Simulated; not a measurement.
# Nb2Br4Rb2, a composed functional: a self-consistent calculation at fixed positions

Program: an electronic-structure code (development build), plane waves with its own PAW datasets. The cell is a known structure type with other elements put in, then strained and with its atoms displaced. It was generated, and needn't be a real material.

## Input

Lengths are in Å, energies in eV and positions fractional. Keys for the starting density, mixing and convergence are left out.

```yaml
crystal:
  lattice:
    - [-0.042364, 4.187908, 0.044332]
    - [8.020321, -2.167343, 0.018421]
    - [-0.041091, -0.077753, -7.395633]
  atoms:
    - { symbol: Nb, position: [0.123649, 0.205261, 0.245508] }
    - { symbol: Nb, position: [0.902189, 0.791717, 0.747675] }
    - { symbol: Br, position: [0.995216, 0.000385, 0.991338] }
    - { symbol: Br, position: [0.005076, 0.010895, 0.500925] }
    - { symbol: Br, position: [0.303132, 0.608968, 0.750291] }
    - { symbol: Br, position: [0.691719, 0.403126, 0.250753] }
    - { symbol: Rb, position: [0.618841, 0.254854, 0.743261] }
    - { symbol: Rb, position: [0.374518, 0.741815, 0.247409] }
kpoints:
  mp_grid: { grid: [5, 3, 3], shift: [0.5, 0.5, 0.5] }
magnetization:
  spin_polarized: false
scf:
  occupations: { method: gaussian, width: 0.0227 }
  lower_state_search: "off"
hamiltonian:
  pseudopotentials: { kind: paw }
  xc:
    exchange: { pbe: { weight: 1.0, kappa: 0.911, mu: 0.2498 } }
    correlation: { pbe: { weight: 1.0, beta: 0.0381 } }
basis:
  ecutwfc: 420
```

## Result

- Free energy: -27007.9719 eV per cell, -3375.9965 eV per atom (its zero depends on the PAW datasets)
- Energy extrapolated to zero smearing: -27007.9710 eV per cell
- Valence electrons: 72
- k-points at the start of the run: 23
- Spin: not polarised

Electrons near each atom are the smooth valence density's integral over a sphere (radii in Å: Nb 1.40, Br 1.40, Rb 1.40). The spheres may overlap, only waves up to 11 Å⁻¹ are summed, and the values aren't ionic charges.

| Atom | Electrons |
|---|---|
| Nb 1 | 11.45 |
| Nb 2 | 11.47 |
| Br 3 | 6.33 |
| Br 4 | 6.30 |
| Br 5 | 6.23 |
| Br 6 | 6.20 |
| Rb 7 | 7.47 |
| Rb 8 | 7.46 |

Long-wave Fourier components of the smooth valence density, as its integral over the cell times exp(-iG·r), in electrons:

| h k l | d, Å | Re | Im |
|---|---|---|---|
| 0 1 0 | 7.998 | 8.14 | -0.01 |
| 0 0 1 | 7.394 | -0.06 | 0.35 |
| 0 1 -1 | 5.459 | 13.2 | -0.19 |
| 0 1 1 | 5.400 | -13.0 | 0.86 |
| 1 -1 0 | 4.070 | 13.2 | -1.28 |
| 1 0 0 | 4.031 | 11.1 | -1.30 |
| 0 2 0 | 3.999 | -15.3 | -1.33 |
| 0 0 2 | 3.697 | -26.9 | -0.89 |
| 1 -1 -1 | 3.592 | -9.35 | 1.31 |
| 1 0 -1 | 3.574 | 10.5 | -1.30 |
| 1 -1 1 | 3.539 | 9.64 | -0.47 |
| 0 2 -1 | 3.534 | 2.10 | 0.77 |
| 1 0 1 | 3.505 | -10.0 | 0.83 |
| 0 2 1 | 3.501 | -2.02 | -0.25 |

This state isn't known to be the ground state.
